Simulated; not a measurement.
# CuS, HSE06: a self-consistent calculation at fixed positions

Program: an electronic-structure code (development build), plane waves with its own PAW datasets. The cell is a known structure type with other elements put in, at an estimated volume. It was generated, and needn't be a real material.

## Input

Lengths are in Å, energies in eV and positions fractional. Keys for the starting density, mixing and convergence are left out.

```yaml
crystal:
  lattice:
    - [0.0, 2.494979, 2.494979]
    - [2.494979, 0.0, 2.494979]
    - [2.494979, 2.494979, 0.0]
  atoms:
    - { symbol: Cu, position: [0.0, 0.0, 0.0], spin: 1.0 }
    - { symbol: S, position: [0.5, 0.5, 0.5] }
kpoints:
  mp_grid: { grid: [4, 4, 4], shift: [0, 0, 0] }
magnetization:
  spin_polarized: true
scf:
  occupations: { method: fermi_dirac }
hamiltonian:
  pseudopotentials: { kind: paw }
  xc: hse06
basis:
  ecutwfc: 420
```

## Result

The hybrid ran on the mesh above. Its free energy and density were then corrected to a 6×6×6 mesh, by adding the change that a PBE run showed between the two meshes.

- Free energy: -7526.7018 eV per cell, -3763.3509 eV per atom (its zero depends on the PAW datasets)
- Valence electrons: 25
- k-points at the start of the run: 8
- Spin: collinear, with every site's spin moment under 0.01 μB

Electrons near each atom are the smooth valence density's integral over a sphere (radii in Å: Cu 1.40, S 1.32). The spheres may overlap, only waves up to 11 Å⁻¹ are summed, and the values aren't ionic charges.

| Atom | Electrons |
|---|---|
| Cu 1 | 18.52 |
| S 2 | 5.31 |

Long-wave Fourier components of the smooth valence density, as its integral over the cell times exp(-iG·r), in electrons:

| h k l | d, Å | Re | Im |
|---|---|---|---|
| 0 0 1 | 2.881 | 11.9 | 0.00 |
| 0 1 0 | 2.881 | 11.9 | 0.00 |
| 1 0 0 | 2.881 | 11.9 | 0.00 |
| 1 1 1 | 2.881 | 11.9 | 0.00 |
| 0 1 1 | 2.495 | 15.0 | 0.00 |
| 1 0 1 | 2.495 | 15.0 | 0.00 |
| 1 1 0 | 2.495 | 15.0 | 0.00 |
| 0 1 -1 | 1.764 | 10.6 | 0.00 |
| 1 0 -1 | 1.764 | 10.6 | 0.00 |
| 1 1 2 | 1.764 | 10.6 | 0.00 |
| 1 -1 0 | 1.764 | 10.6 | 0.00 |
| 1 2 1 | 1.764 | 10.6 | 0.00 |
| 2 1 1 | 1.764 | 10.6 | 0.00 |
| 0 1 2 | 1.504 | 8.74 | 0.00 |

This state isn't known to be the ground state.
